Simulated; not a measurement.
# InZn4P3, PBEsol with spin-orbit coupling: a self-consistent calculation at fixed positions

Program: an electronic-structure code (development build), plane waves with its own PAW datasets. The cell is a known structure type with other elements put in, at an estimated volume. It was generated, and needn't be a real material.

## Input

Lengths are in Å, energies in eV and positions fractional. Keys for the starting density, mixing and convergence are left out.

```yaml
crystal:
  lattice:
    - [3.918397, 0.0, 0.0]
    - [0.0, 3.918397, 0.0]
    - [0.0, 0.0, 9.72695]
  atoms:
    - { symbol: In, position: [0.0, 0.0, 0.5] }
    - { symbol: Zn, position: [0.0, 0.5, 0.15912] }
    - { symbol: Zn, position: [0.5, 0.0, 0.15912] }
    - { symbol: Zn, position: [0.0, 0.5, 0.84088] }
    - { symbol: Zn, position: [0.5, 0.0, 0.84088] }
    - { symbol: P, position: [0.5, 0.5, 0.29233] }
    - { symbol: P, position: [0.5, 0.5, 0.70767] }
    - { symbol: P, position: [0.0, 0.0, 0.0] }
kpoints:
  mp_grid: { grid: [5, 5, 2], shift: [0.0, 0.0, 0.5] }
magnetization:
  noncollinear: true
  spin_orbit: true
scf:
  occupations: { method: fermi_dirac }
hamiltonian:
  pseudopotentials: { kind: paw_fr }
  xc: pbesol
basis:
  ecutwfc: 420
```

## Result

- Free energy: -20871.5655 eV per cell, -2608.9457 eV per atom (its zero depends on the PAW datasets)
- Energy extrapolated to zero smearing: -20871.5505 eV per cell
- Valence electrons: 76
- k-points at the start of the run: 6
- Spin: spinor wavefunctions, with every site's spin moment under 0.01 μB

Electrons near each atom are the smooth valence density's integral over a sphere (radii in Å: In 1.40, Zn 1.40, P 1.39). The spheres may overlap, only waves up to 11 Å⁻¹ are summed, and the values aren't ionic charges.

| Atom | Electrons |
|---|---|
| In 1 | 11.26 |
| Zn 2 | 11.53 |
| Zn 3 | 11.53 |
| Zn 4 | 11.53 |
| Zn 5 | 11.53 |
| P 6 | 4.60 |
| P 7 | 4.60 |
| P 8 | 4.78 |

Long-wave Fourier components of the smooth valence density, as its integral over the cell times exp(-iG·r), in electrons:

| h k l | d, Å | Re | Im |
|---|---|---|---|
| 0 0 1 | 9.727 | 14.8 | 0.00 |
| 0 0 2 | 4.864 | -9.39 | 0.00 |
| 0 1 0 | 3.918 | 6.21 | 0.00 |
| 1 0 0 | 3.918 | 6.21 | 0.00 |
| 0 1 1 | 3.635 | -4.83 | 0.00 |
| 0 1 -1 | 3.635 | -4.83 | 0.00 |
| 1 0 1 | 3.635 | -4.83 | 0.00 |
| 1 0 -1 | 3.635 | -4.83 | 0.00 |
| 0 0 3 | 3.242 | -37.6 | 0.00 |
| 0 1 2 | 3.051 | 12.7 | 0.00 |
| 0 1 -2 | 3.051 | 12.7 | 0.00 |
| 1 0 2 | 3.051 | 12.7 | 0.00 |
| 1 0 -2 | 3.051 | 12.7 | 0.00 |
| 1 1 0 | 2.771 | -20.7 | 0.00 |

This state isn't known to be the ground state.
